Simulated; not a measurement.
# Tl4Zr2S6, LDA with spin-orbit coupling: a self-consistent calculation at fixed positions

Program: an electronic-structure code (development build), plane waves with its own PAW datasets. The cell is strained, with displaced atoms. It was generated, and needn't be a real material.

## Input

Lengths are in Å, energies in eV and positions fractional. Keys for the starting density, mixing and convergence are left out.

```yaml
crystal:
  lattice:
    - [8.238218, 0.137893, -0.455169]
    - [0.065587, 3.745645, 0.015105]
    - [-1.977239, 0.017585, 10.475581]
  atoms:
    - { symbol: Tl, position: [0.06678, 0.233313, 0.662178] }
    - { symbol: Tl, position: [0.938277, 0.740738, 0.340167] }
    - { symbol: Tl, position: [0.743933, 0.270254, 0.006075] }
    - { symbol: Tl, position: [0.246707, 0.74077, 0.993035] }
    - { symbol: Zr, position: [0.410259, 0.257706, 0.332091] }
    - { symbol: Zr, position: [0.584795, 0.768537, 0.667426] }
    - { symbol: S, position: [0.138582, 0.229516, 0.190794] }
    - { symbol: S, position: [0.87052, 0.755147, 0.80537] }
    - { symbol: S, position: [0.446156, 0.244685, 0.78554] }
    - { symbol: S, position: [0.54068, 0.752079, 0.207237] }
    - { symbol: S, position: [0.690611, 0.274029, 0.525065] }
    - { symbol: S, position: [0.307387, 0.744166, 0.483034] }
kpoints:
  mp_grid: { grid: [3, 5, 2], shift: [0.0, 0.0, 0.5] }
magnetization:
  noncollinear: true
  spin_orbit: true
scf:
  occupations: { method: gaussian, width: 0.0186 }
hamiltonian:
  pseudopotentials: { kind: paw_fr }
  xc: lda
basis:
  ecutwfc: 420
```

## Result

- Free energy: -58106.7535 eV per cell, -4842.2295 eV per atom (its zero depends on the PAW datasets)
- Energy extrapolated to zero smearing: -58106.7535 eV per cell
- Valence electrons: 112
- k-points at the start of the run: 15
- Spin: spinor wavefunctions, with every site's spin moment under 0.01 μB

Electrons near each atom are the smooth valence density's integral over a sphere (radii in Å: Tl 1.40, Zr 1.40, S 1.32). The spheres may overlap, only waves up to 11 Å⁻¹ are summed, and the values aren't ionic charges.

| Atom | Electrons |
|---|---|
| Tl 1 | 11.15 |
| Tl 2 | 11.14 |
| Tl 3 | 11.15 |
| Tl 4 | 11.17 |
| Zr 5 | 9.92 |
| Zr 6 | 9.92 |
| S 7 | 5.27 |
| S 8 | 5.23 |
| S 9 | 5.24 |
| S 10 | 5.24 |
| S 11 | 5.30 |
| S 12 | 5.30 |

Long-wave Fourier components of the smooth valence density, as the integral over the cell of the density times exp(-iG·r), in electrons:

| h k l | d, Å | Re | Im |
|---|---|---|---|
| 0 0 1 | 10.350 | -4.01 | 0.55 |
| 1 0 0 | 8.007 | -3.78 | -1.28 |
| 1 0 -1 | 7.226 | 7.63 | 0.01 |
| 1 0 1 | 5.706 | -4.95 | 0.16 |
| 0 0 2 | 5.175 | -4.02 | -0.79 |
| 1 0 -2 | 4.916 | -2.01 | -0.38 |
| 2 0 -1 | 4.077 | -32.8 | -0.97 |
| 2 0 0 | 4.003 | 1.18 | -0.70 |
| 1 0 2 | 3.938 | 0.58 | 1.41 |
| 0 1 0 | 3.744 | -0.60 | 0.10 |
| 2 0 -2 | 3.613 | -4.89 | -1.52 |
| 0 1 1 | 3.533 | 1.08 | 1.80 |
| 0 1 -1 | 3.509 | -3.19 | -1.86 |
| 1 0 -3 | 3.486 | 3.93 | 0.54 |

This state isn't known to be the ground state.
